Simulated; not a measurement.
# SrS2Cu2, r2SCAN50: a self-consistent calculation at fixed positions

Program: an electronic-structure code (development build), plane waves with its own PAW datasets. The cell is a known structure type with other elements put in, then strained and with its atoms displaced. It was generated, and needn't be a real material.

## Input

Lengths are in Å, energies in eV and positions fractional. Keys for the starting density, mixing and convergence are left out.

```yaml
crystal:
  lattice:
    - [-0.064127, 3.87956, 0.102382]
    - [3.818806, -0.064127, -0.001186]
    - [1.879275, 1.740642, -6.250303]
  atoms:
    - { symbol: Sr, position: [0.996084, 0.991762, 0.001175], spin: 0.0 }
    - { symbol: S, position: [0.361797, 0.351122, 0.279397], spin: 0.0 }
    - { symbol: S, position: [0.649262, 0.633678, 0.723719], spin: 0.0 }
    - { symbol: Cu, position: [0.747205, 0.25155, 0.501895], spin: 1.0 }
    - { symbol: Cu, position: [0.251374, 0.746007, 0.501205], spin: 1.0 }
kpoints:
  mp_grid: { grid: [3, 3, 2], shift: [0, 0, 0] }
magnetization:
  spin_polarized: true
scf:
  occupations: { method: fermi_dirac, width: 0.0358 }
hamiltonian:
  pseudopotentials: { kind: paw }
  xc: r2scan50
basis:
  ecutwfc: 500
```

## Result

The hybrid ran on the mesh above. Its free energy and density were then corrected to a 5×5×3 mesh, by adding the change that an r2SCAN run showed between the two meshes.

- Free energy: -18625.7334 eV per cell, -3725.1467 eV per atom (its zero depends on the PAW datasets)
- Valence electrons: 60
- k-points at the start of the run: 10
- Spin: collinear, with every site's spin moment under 0.01 μB

Electrons near each atom are the smooth valence density's integral over a sphere (radii in Å: Sr 1.40, S 1.32, Cu 1.40). The spheres may overlap, only waves up to 11 Å⁻¹ are summed, and the values aren't ionic charges.

| Atom | Electrons |
|---|---|
| Sr 1 | 7.95 |
| S 2 | 5.50 |
| S 3 | 5.50 |
| Cu 4 | 18.77 |
| Cu 5 | 18.76 |

Long-wave Fourier components of the smooth valence density, as its integral over the cell times exp(-iG·r), in electrons:

| h k l | d, Å | Re | Im |
|---|---|---|---|
| 0 0 1 | 6.294 | -29.4 | 0.30 |
| 1 0 0 | 3.759 | 0.76 | 0.30 |
| 0 1 0 | 3.654 | 0.53 | 0.07 |
| 0 1 1 | 3.652 | 1.53 | 0.07 |
| 1 0 1 | 3.649 | 1.16 | 0.32 |
| 0 0 2 | 3.147 | 29.3 | -0.55 |
| 1 0 -1 | 2.925 | 9.36 | 0.04 |
| 0 1 -1 | 2.825 | 8.78 | 0.49 |
| 0 1 2 | 2.823 | 7.65 | 0.28 |
| 1 0 2 | 2.774 | 7.72 | -0.16 |
| 1 -1 0 | 2.765 | -19.6 | -0.41 |
| 1 1 1 | 2.675 | -19.7 | 0.22 |
| 1 -1 -1 | 2.567 | 30.3 | 0.15 |
| 1 -1 1 | 2.498 | 29.9 | -0.42 |

This state isn't known to be the ground state.
